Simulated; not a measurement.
# Ba2P2Ag2, a composed functional: a self-consistent calculation at fixed positions

Program: an electronic-structure code (development build), plane waves with its own PAW datasets. The cell matches entry 7209317 of the Crystallography Open Database, at 1.000 times its volume per atom.

## Input

Lengths are in Å, energies in eV and positions fractional. Keys for the starting density, mixing and convergence are left out.

```yaml
crystal:
  lattice:
    - [2.247988, 3.893629, 0.0]
    - [-2.247988, 3.893629, 0.0]
    - [0.0, 0.0, 8.827952]
  atoms:
    - { symbol: Ba, position: [0.0, 0.0, 0.0] }
    - { symbol: Ba, position: [0.0, 0.0, 0.5] }
    - { symbol: P, position: [0.3333, 0.3334, 0.25] }
    - { symbol: P, position: [0.6666, 0.6667, 0.75] }
    - { symbol: Ag, position: [0.3333, 0.3334, 0.75] }
    - { symbol: Ag, position: [0.6666, 0.6667, 0.25] }
kpoints:
  mp_grid: { grid: [3, 3, 1], shift: [0, 0, 0] }
magnetization:
  spin_polarized: false
scf:
  occupations: { method: fermi_dirac }
hamiltonian:
  pseudopotentials: { kind: paw }
  xc: { exchange: pbe, correlation: pbe, exx: { coeff: 0.296 } }
basis:
  ecutwfc: 420
```

## Result

The hybrid ran on the mesh above. Its free energy and density were then corrected to a 5×5×2 mesh, by adding the change that a PBE run showed between the two meshes.

- Free energy: -28613.3880 eV per cell, -4768.8980 eV per atom (its zero depends on the PAW datasets)
- Valence electrons: 68
- k-points at the start of the run: 4
- Spin: not polarised

Electrons near each atom are the smooth valence density's integral over a sphere (radii in Å: Ba 1.40, P 1.39, Ag 1.40). The spheres may overlap, only waves up to 11 Å⁻¹ are summed, and the values aren't ionic charges.

| Atom | Electrons |
|---|---|
| Ba 1 | 7.36 |
| Ba 2 | 7.36 |
| P 3 | 4.49 |
| P 4 | 4.49 |
| Ag 5 | 18.17 |
| Ag 6 | 18.17 |

Long-wave Fourier components of the smooth valence density, as its integral over the cell times exp(-iG·r), in electrons:

| h k l | d, Å | Re | Im |
|---|---|---|---|
| 0 0 2 | 4.414 | -26.2 | 0.00 |
| 0 1 0 | 3.894 | -7.58 | 0.01 |
| 1 0 0 | 3.894 | -7.58 | -0.01 |
| 1 1 0 | 3.894 | -7.58 | 0.00 |
| 0 1 1 | 3.562 | 20.0 | -0.01 |
| 0 1 -1 | 3.562 | -20.0 | 0.01 |
| 1 0 1 | 3.562 | 20.0 | 0.01 |
| 1 0 -1 | 3.562 | -20.0 | -0.01 |
| 1 1 1 | 3.562 | -20.0 | 0.00 |
| 1 1 -1 | 3.562 | 20.0 | 0.00 |
| 0 1 2 | 2.920 | 20.6 | 0.00 |
| 0 1 -2 | 2.920 | 20.6 | 0.00 |
| 1 0 2 | 2.920 | 20.6 | 0.00 |
| 1 0 -2 | 2.920 | 20.6 | 0.00 |

This state isn't known to be the ground state.
